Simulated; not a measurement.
# AlNiF6, r2SCAN +U: a self-consistent calculation at fixed positions

Program: an electronic-structure code (development build), plane waves with its own PAW datasets. The cell is a known structure type with other elements put in, then strained and with its atoms displaced. It was generated, and needn't be a real material.

## Input

Lengths are in Å, energies in eV and positions fractional. Keys for the starting density, mixing and convergence are left out.

```yaml
crystal:
  lattice:
    - [2.539403, 4.107551, -0.003915]
    - [-2.447677, 4.054593, 0.057325]
    - [-0.085429, -2.693091, 4.191987]
  atoms:
    - { symbol: Al, position: [0.483488, 0.444651, 0.502439] }
    - { symbol: Ni, position: [0.01433, 0.029121, 0.045086] }
    - { symbol: F, position: [0.215267, 0.646766, 0.745673] }
    - { symbol: F, position: [0.870575, 0.308549, 0.763449] }
    - { symbol: F, position: [0.634795, 0.905834, 0.793818] }
    - { symbol: F, position: [0.817736, 0.342761, 0.239972] }
    - { symbol: F, position: [0.069549, 0.763661, 0.225611] }
    - { symbol: F, position: [0.375123, 0.113625, 0.248354] }
kpoints:
  mp_grid: { grid: [5, 5, 4], shift: [0.5, 0.5, 0.0] }
magnetization:
  spin_polarized: true
scf:
  occupations: { method: fermi_dirac }
hamiltonian:
  pseudopotentials: { kind: paw }
  xc: r2scan
  hubbard:
    projectors: all-electron-ortho-atomic
    sites: [{ species: Ni, l: d, u_eff: 4.17 }]
basis:
  ecutwfc: 500
```

## Result

- Free energy: -11244.4727 eV per cell, -1405.5591 eV per atom (its zero depends on the PAW datasets)
- Energy extrapolated to zero smearing: -11244.4726 eV per cell
- Valence electrons: 63
- k-points at the start of the run: 51
- Spin: collinear
- Total spin moment of the cell: about 1.0 μB

Electrons near each atom are the smooth valence density's integral over a sphere (radii in Å: Al 1.40, Ni 1.38, F 0.96). The spheres may overlap, only waves up to 11 Å⁻¹ are summed, and the values aren't ionic charges. The spin moments are the program's own, from other spheres that don't overlap.

| Atom | Electrons | Spin moment, μB |
|---|---|---|
| Al 1 | 3.86 | 0.00 |
| Ni 2 | 20.56 | 0.81 |
| F 3 | 6.78 | -0.01 |
| F 4 | 6.82 | 0.03 |
| F 5 | 6.74 | 0.01 |
| F 6 | 6.95 | -0.04 |
| F 7 | 6.82 | 0.07 |
| F 8 | 6.94 | 0.02 |

Eigenvalues of the Hubbard occupation matrices (spin up; spin down):

- Ni 2 3d: 0.41 0.99 1.00 1.00 1.00; 0.22 0.30 1.00 1.00 1.00

Long-wave Fourier components of the smooth valence density, as its integral over the cell times exp(-iG·r), in electrons:

| h k l | d, Å | Re | Im |
|---|---|---|---|
| 0 0 1 | 4.208 | 16.9 | -4.15 |
| 1 0 0 | 4.049 | 19.2 | 0.34 |
| 0 1 0 | 4.031 | 14.7 | -3.37 |
| 1 1 -1 | 3.867 | 14.0 | -0.62 |
| 1 0 -1 | 3.577 | 18.8 | 6.55 |
| 0 1 -1 | 3.459 | 20.8 | 5.19 |
| 1 1 0 | 3.448 | 14.8 | -3.10 |
| 0 1 1 | 2.561 | 7.47 | -7.08 |
| 1 0 1 | 2.526 | 7.98 | -4.75 |
| 1 -1 0 | 2.493 | -4.41 | -0.43 |
| 1 1 -2 | 2.480 | 9.31 | 6.88 |
| 2 1 -1 | 2.410 | -1.06 | -0.66 |
| 1 2 -1 | 2.366 | 1.96 | -0.52 |
| 1 0 -2 | 2.191 | 8.56 | 6.85 |

This state isn't known to be the ground state.
